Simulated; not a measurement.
# H8Pt2Na4, a composed functional: a self-consistent calculation at fixed positions

Program: an electronic-structure code (development build), plane waves with its own PAW datasets. The cell is a slab in vacuum. It was generated, and needn't be a real material.

## Input

Lengths are in Å, energies in eV and positions fractional. Keys for the starting density, mixing and convergence are left out.

```yaml
crystal:
  lattice:
    - [5.162813, 0.0, 0.0]
    - [-2.442812, -4.637232, 0.0]
    - [0.0, 0.0, 17.846833]
  atoms:
    - { symbol: H, position: [0.50751, 0.996404, 0.172435] }
    - { symbol: H, position: [0.825854, 0.582478, 0.407748] }
    - { symbol: H, position: [0.056574, 0.508186, 0.171327] }
    - { symbol: H, position: [0.435433, 0.1423, 0.402836] }
    - { symbol: H, position: [0.90232, 0.671109, 0.069836] }
    - { symbol: H, position: [0.245044, 0.317167, 0.301034] }
    - { symbol: H, position: [0.290525, 0.096216, 0.072201] }
    - { symbol: H, position: [0.675623, 0.75305, 0.308029] }
    - { symbol: Pt, position: [0.171299, 0.77611, 0.11627] }
    - { symbol: Pt, position: [0.547317, 0.455423, 0.359275] }
    - { symbol: Na, position: [0.850861, 0.186678, 0.064691] }
    - { symbol: Na, position: [0.202406, 0.800877, 0.300005] }
    - { symbol: Na, position: [0.548571, 0.476617, 0.174019] }
    - { symbol: Na, position: [0.915115, 0.109382, 0.41789] }
kpoints:
  mp_grid: { grid: [4, 4, 1], shift: [0.0, 0.0, 0.0] }
magnetization:
  spin_polarized: false
scf:
  occupations: { method: fermi_dirac }
  lower_state_search: "off"
hamiltonian:
  pseudopotentials: { kind: paw }
  xc: { exchange: rpw86, correlation: lda }
basis:
  ecutwfc: 420
```

## Result

- Free energy: -31552.7968 eV per cell, -2253.7712 eV per atom (its zero depends on the PAW datasets)
- Energy extrapolated to zero smearing: -31552.7968 eV per cell
- Valence electrons: 80
- k-points at the start of the run: 10
- Spin: not polarised

Electrons near each atom are the smooth valence density's integral over a sphere (radii in Å: H 0.66, Pt 1.40, Na 1.40). The spheres may overlap, only waves up to 11 Å⁻¹ are summed, and the values aren't ionic charges.

| Atom | Electrons |
|---|---|
| H 1 | 0.67 |
| H 2 | 0.80 |
| H 3 | 0.78 |
| H 4 | 0.73 |
| H 5 | 0.84 |
| H 6 | 0.71 |
| H 7 | 0.72 |
| H 8 | 0.73 |
| Pt 9 | 17.37 |
| Pt 10 | 17.33 |
| Na 11 | 8.20 |
| Na 12 | 8.20 |
| Na 13 | 8.21 |
| Na 14 | 8.17 |

Long-wave Fourier components of the smooth valence density, as its integral over the cell times exp(-iG·r), in electrons:

| h k l | d, Å | Re | Im |
|---|---|---|---|
| 0 0 1 | 17.847 | 4.15 | -55.4 |
| 0 0 2 | 8.923 | -3.77 | -1.12 |
| 0 0 3 | 5.949 | 6.48 | -32.6 |
| 0 1 0 | 4.637 | -8.17 | 4.74 |
| 1 0 0 | 4.568 | -1.34 | -3.82 |
| 0 1 1 | 4.488 | 11.5 | 18.1 |
| 0 1 -1 | 4.488 | -2.64 | -1.22 |
| 0 0 4 | 4.462 | -33.2 | -10.1 |
| 1 -1 0 | 4.453 | 0.07 | -13.0 |
| 1 0 1 | 4.425 | 3.13 | -1.54 |
| 1 0 -1 | 4.425 | 14.9 | -13.0 |
| 1 -1 1 | 4.321 | -30.5 | -3.72 |
| 1 -1 -1 | 4.321 | -4.03 | -0.49 |
| 0 1 2 | 4.115 | 21.7 | -15.2 |

This state isn't known to be the ground state.
